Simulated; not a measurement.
# MgFe2, PBE: a self-consistent calculation at fixed positions

Program: an electronic-structure code (development build), plane waves with its own PAW datasets. The cell is a known structure type with other elements put in, at an estimated volume. It was generated, and needn't be a real material.

## Input

Lengths are in Å, energies in eV and positions fractional. Keys for the starting density, mixing and convergence are left out.

```yaml
crystal:
  lattice:
    - [0.0, 3.170548, 0.0]
    - [3.170548, 0.0, 0.0]
    - [1.585274, 1.585274, -3.6344]
  atoms:
    - { symbol: Mg, position: [0.0, 0.0, 0.0] }
    - { symbol: Fe, position: [0.333, 0.333, 0.334] }
    - { symbol: Fe, position: [0.667, 0.667, 0.666] }
kpoints:
  mp_grid: { grid: [6, 6, 5], shift: [0.0, 0.0, 0.0] }
magnetization:
  spin_polarized: false
scf:
  occupations: { method: fermi_dirac }
  lower_state_search: "off"
hamiltonian:
  pseudopotentials: { kind: paw }
  xc: pbe
basis:
  ecutwfc: 420
```

## Result

- Free energy: -10882.7572 eV per cell, -3627.5857 eV per atom (its zero depends on the PAW datasets)
- Energy extrapolated to zero smearing: -10882.6541 eV per cell
- Valence electrons: 42
- k-points at the start of the run: 55
- Spin: not polarised

Electrons near each atom are the smooth valence density's integral over a sphere (radii in Å: Mg 1.40, Fe 1.40). The spheres may overlap, only waves up to 11 Å⁻¹ are summed, and the values aren't ionic charges.

| Atom | Electrons |
|---|---|
| Mg 1 | 9.76 |
| Fe 2 | 15.91 |
| Fe 3 | 15.91 |

Long-wave Fourier components of the smooth valence density, as its integral over the cell times exp(-iG·r), in electrons:

| h k l | d, Å | Re | Im |
|---|---|---|---|
| 0 0 1 | 3.634 | -4.96 | 0.00 |
| 0 1 0 | 2.906 | -4.16 | 0.00 |
| 0 1 1 | 2.906 | -4.16 | 0.00 |
| 1 0 0 | 2.906 | -4.16 | 0.00 |
| 1 0 1 | 2.906 | -4.16 | 0.00 |
| 1 1 1 | 2.242 | 24.7 | 0.00 |
| 1 -1 0 | 2.242 | 24.7 | 0.00 |
| 0 1 -1 | 1.925 | 21.7 | 0.00 |
| 1 0 -1 | 1.925 | 21.7 | 0.00 |
| 0 1 2 | 1.925 | 21.6 | 0.00 |
| 1 0 2 | 1.925 | 21.6 | 0.00 |
| 1 1 0 | 1.908 | -2.44 | 0.00 |
| 1 1 2 | 1.908 | -2.44 | 0.00 |
| 1 -1 1 | 1.908 | -2.44 | 0.00 |

This state isn't known to be the ground state.
